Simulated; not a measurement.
# Cs2Co2Cl6, PBE: a self-consistent calculation at fixed positions

Program: an electronic-structure code (development build), plane waves with its own PAW datasets. The cell is disordered. It was generated, and needn't be a real material.

## Input

Lengths are in Å, energies in eV and positions fractional. Keys for the starting density, mixing and convergence are left out.

```yaml
crystal:
  lattice:
    - [7.059592, -1.154435, -0.116586]
    - [-0.181499, 6.711954, -0.08209]
    - [0.602024, 0.689107, 6.051337]
  atoms:
    - { symbol: Cs, position: [0.188359, 0.306195, 0.328149] }
    - { symbol: Cs, position: [0.570489, 0.876826, 0.390102] }
    - { symbol: Co, position: [0.61668, 0.487873, 0.813132] }
    - { symbol: Co, position: [0.929828, 0.715839, 0.056272] }
    - { symbol: Cl, position: [0.677871, 0.388996, 0.228816] }
    - { symbol: Cl, position: [0.444266, 0.099217, 0.859643] }
    - { symbol: Cl, position: [0.072097, 0.772951, 0.439641] }
    - { symbol: Cl, position: [0.900973, 0.015536, 0.753705] }
    - { symbol: Cl, position: [0.373089, 0.719321, 0.927144] }
    - { symbol: Cl, position: [0.94139, 0.363827, 0.874401] }
kpoints:
  mp_grid: { grid: [3, 3, 3], shift: [0.5, 0.0, 0.0] }
magnetization:
  spin_polarized: false
scf:
  occupations: { method: fermi_dirac }
  lower_state_search: "off"
hamiltonian:
  pseudopotentials: { kind: paw }
  xc: pbe
basis:
  ecutwfc: 420
```

## Result

- Free energy: -28074.2338 eV per cell, -2807.4234 eV per atom (its zero depends on the PAW datasets)
- Energy extrapolated to zero smearing: -28073.9199 eV per cell
- Valence electrons: 94
- k-points at the start of the run: 14
- Spin: not polarised

Electrons near each atom are the smooth valence density's integral over a sphere (radii in Å: Cs 1.40, Co 1.39, Cl 1.28). The spheres may overlap, only waves up to 11 Å⁻¹ are summed, and the values aren't ionic charges.

| Atom | Electrons |
|---|---|
| Cs 1 | 6.69 |
| Cs 2 | 6.68 |
| Co 3 | 15.84 |
| Co 4 | 15.83 |
| Cl 5 | 6.15 |
| Cl 6 | 6.13 |
| Cl 7 | 6.14 |
| Cl 8 | 6.11 |
| Cl 9 | 6.13 |
| Cl 10 | 6.11 |

Long-wave Fourier components of the smooth valence density, as its integral over the cell times exp(-iG·r), in electrons:

| h k l | d, Å | Re | Im |
|---|---|---|---|
| 1 0 0 | 7.003 | 2.37 | 15.9 |
| 0 1 0 | 6.554 | -14.4 | 11.9 |
| 0 0 1 | 6.070 | 21.1 | 8.23 |
| 1 -1 0 | 5.333 | 5.90 | -20.6 |
| 1 0 1 | 4.788 | -4.16 | -0.49 |
| 0 1 1 | 4.724 | -6.60 | 3.24 |
| 1 0 -1 | 4.409 | 10.4 | 20.2 |
| 1 1 0 | 4.378 | 2.09 | -0.60 |
| 0 1 -1 | 4.224 | -17.8 | 10.9 |
| 1 -1 -1 | 4.062 | 0.05 | -20.2 |
| 1 -1 1 | 3.952 | 1.09 | -10.3 |
| 1 1 1 | 3.785 | 10.2 | 15.4 |
| 2 0 0 | 3.501 | 17.1 | -1.80 |
| 2 -1 0 | 3.374 | 13.8 | 3.02 |

This state isn't known to be the ground state.
